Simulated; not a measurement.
# Sb2Mn2EuCo2O6BaNi, PBE: a self-consistent calculation at fixed positions

Program: an electronic-structure code (development build), plane waves with its own PAW datasets. The cell is a stack of two films. It was generated, and needn't be a real material.

## Input

Lengths are in Å, energies in eV and positions fractional. Keys for the starting density, mixing and convergence are left out.

```yaml
crystal:
  lattice:
    - [4.05563, -0.004092, 0.001064]
    - [-0.007365, 7.286984, 0.036551]
    - [0.002183, 0.041668, 8.288328]
  atoms:
    - { symbol: Sb, position: [0.207343, 0.280946, 0.083919] }
    - { symbol: Sb, position: [0.179912, 0.755586, 0.437486] }
    - { symbol: Mn, position: [0.203569, 0.63818, 0.086644] }
    - { symbol: Mn, position: [0.175442, 0.399828, 0.448704] }
    - { symbol: Eu, position: [0.694932, 0.022577, 0.270952] }
    - { symbol: Co, position: [0.186478, 0.121038, 0.837692] }
    - { symbol: Co, position: [0.196487, 0.620331, 0.838723] }
    - { symbol: O, position: [0.182414, 0.090597, 0.642697] }
    - { symbol: O, position: [0.693628, 0.100873, 0.837037] }
    - { symbol: O, position: [0.200029, 0.658523, 0.644885] }
    - { symbol: O, position: [0.693117, 0.653541, 0.831259] }
    - { symbol: Ba, position: [0.698482, 0.882381, 0.641249] }
    - { symbol: Ni, position: [0.688557, 0.377052, 0.63747] }
    - { symbol: O, position: [0.18036, 0.874119, 0.834015] }
    - { symbol: O, position: [0.178095, 0.368413, 0.827967] }
kpoints:
  mp_grid: { grid: [5, 3, 2], shift: [0.5, 0.5, 0.5] }
magnetization:
  spin_polarized: false
scf:
  occupations: { method: fermi_dirac }
  lower_state_search: "off"
hamiltonian:
  pseudopotentials: { kind: paw }
  xc: pbe
basis:
  ecutwfc: 420
```

## Result

- Free energy: -54953.9619 eV per cell, -3663.5975 eV per atom (its zero depends on the PAW datasets)
- Energy extrapolated to zero smearing: -54953.1759 eV per cell
- Valence electrons: 175
- k-points at the start of the run: 15
- Spin: not polarised

Electrons near each atom are the smooth valence density's integral over a sphere (radii in Å: Sb 1.40, Mn 1.40, Eu 1.40, Co 1.39, O 0.95, Ba 1.40, Ni 1.38). The spheres may overlap, only waves up to 11 Å⁻¹ are summed, and the values aren't ionic charges.

| Atom | Electrons |
|---|---|
| Sb 1 | 13.23 |
| Sb 2 | 13.67 |
| Mn 3 | 14.30 |
| Mn 4 | 14.06 |
| Eu 5 | 14.76 |
| Co 6 | 18.62 |
| Co 7 | 18.62 |
| O 8 | 5.71 |
| O 9 | 5.57 |
| O 10 | 5.95 |
| O 11 | 5.56 |
| Ba 12 | 7.88 |
| Ni 13 | 17.06 |
| O 14 | 5.70 |
| O 15 | 5.69 |

Long-wave Fourier components of the smooth valence density, as its integral over the cell times exp(-iG·r), in electrons:

| h k l | d, Å | Re | Im |
|---|---|---|---|
| 0 0 1 | 8.288 | 0.62 | 37.2 |
| 0 1 0 | 7.287 | -10.5 | -3.00 |
| 0 1 1 | 5.500 | 4.82 | -8.75 |
| 0 1 -1 | 5.445 | 0.51 | 5.32 |
| 0 0 2 | 4.144 | -12.1 | 10.7 |
| 1 0 0 | 4.056 | 19.5 | -47.4 |
| 1 0 1 | 3.644 | 12.0 | -16.4 |
| 0 2 0 | 3.643 | -5.51 | -15.0 |
| 1 0 -1 | 3.642 | -2.96 | -23.8 |
| 0 1 2 | 3.618 | -32.3 | 15.2 |
| 0 1 -2 | 3.587 | -11.3 | -10.1 |
| 1 -1 0 | 3.547 | -16.7 | 16.8 |
| 1 1 0 | 3.541 | 3.98 | 24.0 |
| 0 2 1 | 3.348 | 6.39 | -37.5 |

This state isn't known to be the ground state.
